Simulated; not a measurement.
# FeF6Rb2K, r2SCAN: a self-consistent calculation at fixed positions

Program: an electronic-structure code (development build), plane waves with its own PAW datasets. The cell matches entry 1518173 of the Crystallography Open Database, at 0.973 times its volume per atom.

## Input

Lengths are in Å, energies in eV and positions fractional. Keys for the starting density, mixing and convergence are left out.

```yaml
crystal:
  lattice:
    - [0.0, 4.393776, 4.393776]
    - [4.393776, 0.0, 4.393776]
    - [4.393776, 4.393776, 0.0]
  atoms:
    - { symbol: Fe, position: [0.0, 0.0, 0.0] }
    - { symbol: F, position: [0.7843, 0.2157, 0.2157] }
    - { symbol: F, position: [0.2157, 0.7843, 0.2157] }
    - { symbol: F, position: [0.2157, 0.7843, 0.7843] }
    - { symbol: F, position: [0.7843, 0.2157, 0.7843] }
    - { symbol: F, position: [0.2157, 0.2157, 0.7843] }
    - { symbol: F, position: [0.7843, 0.7843, 0.2157] }
    - { symbol: Rb, position: [0.25, 0.25, 0.25] }
    - { symbol: Rb, position: [0.75, 0.75, 0.75] }
    - { symbol: K, position: [0.5, 0.5, 0.5] }
kpoints:
  mp_grid: { grid: [4, 4, 4], shift: [0.0, 0.0, 0.0] }
magnetization:
  spin_polarized: false
scf:
  occupations: { method: methfessel_paxton, width: 0.0126 }
  lower_state_search: "off"
hamiltonian:
  pseudopotentials: { kind: paw }
  xc: r2scan
basis:
  ecutwfc: 500
```

## Result

- Free energy: -17452.5923 eV per cell, -1745.2592 eV per atom (its zero depends on the PAW datasets)
- Energy extrapolated to zero smearing: -17452.5921 eV per cell
- Valence electrons: 85
- k-points at the start of the run: 8
- Spin: not polarised

Electrons near each atom are the smooth valence density's integral over a sphere (radii in Å: Fe 1.40, F 0.96, Rb 1.40, K 1.40). The spheres may overlap, only waves up to 11 Å⁻¹ are summed, and the values aren't ionic charges.

| Atom | Electrons |
|---|---|
| Fe 1 | 16.66 |
| F 2 | 6.73 |
| F 3 | 6.73 |
| F 4 | 6.73 |
| F 5 | 6.73 |
| F 6 | 6.73 |
| F 7 | 6.73 |
| Rb 8 | 7.44 |
| Rb 9 | 7.44 |
| K 10 | 7.93 |

Long-wave Fourier components of the smooth valence density, as its integral over the cell times exp(-iG·r), in electrons:

| h k l | d, Å | Re | Im |
|---|---|---|---|
| 0 0 1 | 5.074 | 15.1 | 0.00 |
| 0 1 0 | 5.074 | 15.1 | 0.00 |
| 1 0 0 | 5.074 | 15.1 | 0.00 |
| 1 1 1 | 5.074 | 15.1 | 0.00 |
| 0 1 1 | 4.394 | 21.7 | 0.00 |
| 1 0 1 | 4.394 | 21.7 | 0.00 |
| 1 1 0 | 4.394 | 21.7 | 0.00 |
| 0 1 -1 | 3.107 | 16.1 | 0.00 |
| 1 0 -1 | 3.107 | 16.1 | 0.00 |
| 1 1 2 | 3.107 | 16.1 | 0.00 |
| 1 2 1 | 3.107 | 16.1 | 0.00 |
| 1 -1 0 | 3.107 | 16.1 | 0.00 |
| 2 1 1 | 3.107 | 16.1 | 0.00 |
| 0 1 2 | 2.650 | 4.14 | 0.00 |

This state isn't known to be the ground state.
